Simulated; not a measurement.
# P4Mg2Si2Ge, PBE: a self-consistent calculation at fixed positions

Program: an electronic-structure code (development build), plane waves with its own PAW datasets. The cell is a crystal's, with a point defect. It was generated, and needn't be a real material.

## Input

Lengths are in Å, energies in eV and positions fractional. Keys for the starting density, mixing and convergence are left out.

```yaml
crystal:
  lattice:
    - [-0.005326, 5.953871, -0.014827]
    - [5.93486, -0.005326, 0.047814]
    - [2.922582, 2.987354, -5.176701]
  atoms:
    - { symbol: P, position: [0.342388, 0.38658, 0.781278] }
    - { symbol: P, position: [0.642403, 0.138218, 0.227722] }
    - { symbol: P, position: [0.885562, 0.913252, 0.751383] }
    - { symbol: P, position: [0.107097, 0.590815, 0.252656] }
    - { symbol: Mg, position: [0.480786, 0.435161, 0.028834] }
    - { symbol: Mg, position: [0.258167, 0.767573, 0.481783] }
    - { symbol: Si, position: [0.989794, 0.040805, 0.007891] }
    - { symbol: Si, position: [0.752445, 0.227591, 0.489192] }
    - { symbol: Ge, position: [0.520123, 0.019048, 0.911978] }
kpoints:
  mp_grid: { grid: [4, 4, 4], shift: [0.5, 0.5, 0.0] }
magnetization:
  spin_polarized: false
scf:
  occupations: { method: methfessel_paxton, width: 0.0531 }
  lower_state_search: "off"
hamiltonian:
  pseudopotentials: { kind: paw }
  xc: pbe
basis:
  ecutwfc: 420
```

## Result

- Free energy: -12434.6944 eV per cell, -1381.6327 eV per atom (its zero depends on the PAW datasets)
- Energy extrapolated to zero smearing: -12434.6943 eV per cell
- Valence electrons: 62
- k-points at the start of the run: 32
- Spin: not polarised

Electrons near each atom are the smooth valence density's integral over a sphere (radii in Å: P 1.39, Mg 1.40, Si 1.40, Ge 1.40). The spheres may overlap, only waves up to 11 Å⁻¹ are summed, and the values aren't ionic charges.

| Atom | Electrons |
|---|---|
| P 1 | 4.69 |
| P 2 | 4.86 |
| P 3 | 4.74 |
| P 4 | 4.45 |
| Mg 5 | 9.40 |
| Mg 6 | 9.05 |
| Si 7 | 3.39 |
| Si 8 | 3.55 |
| Ge 9 | 13.43 |

Long-wave Fourier components of the smooth valence density, as its integral over the cell times exp(-iG·r), in electrons:

| h k l | d, Å | Re | Im |
|---|---|---|---|
| 0 0 1 | 5.193 | 11.4 | 3.49 |
| 0 1 0 | 5.189 | 7.48 | -0.79 |
| 1 0 1 | 5.176 | -17.0 | 1.57 |
| 1 0 0 | 5.154 | -17.1 | -5.50 |
| 0 1 1 | 5.117 | 4.04 | -3.42 |
| 1 -1 0 | 4.207 | -12.0 | 0.03 |
| 1 1 1 | 4.199 | -11.2 | 0.77 |
| 1 -1 1 | 3.293 | 7.13 | 1.51 |
| 1 1 0 | 3.278 | 6.31 | 13.4 |
| 1 1 2 | 3.253 | 9.92 | -14.2 |
| 1 -1 -1 | 3.245 | 9.27 | -3.83 |
| 0 1 -1 | 3.011 | 1.02 | -17.2 |
| 1 0 2 | 2.999 | -9.76 | -12.3 |
| 1 0 -1 | 2.986 | -13.2 | 9.83 |

This state isn't known to be the ground state.
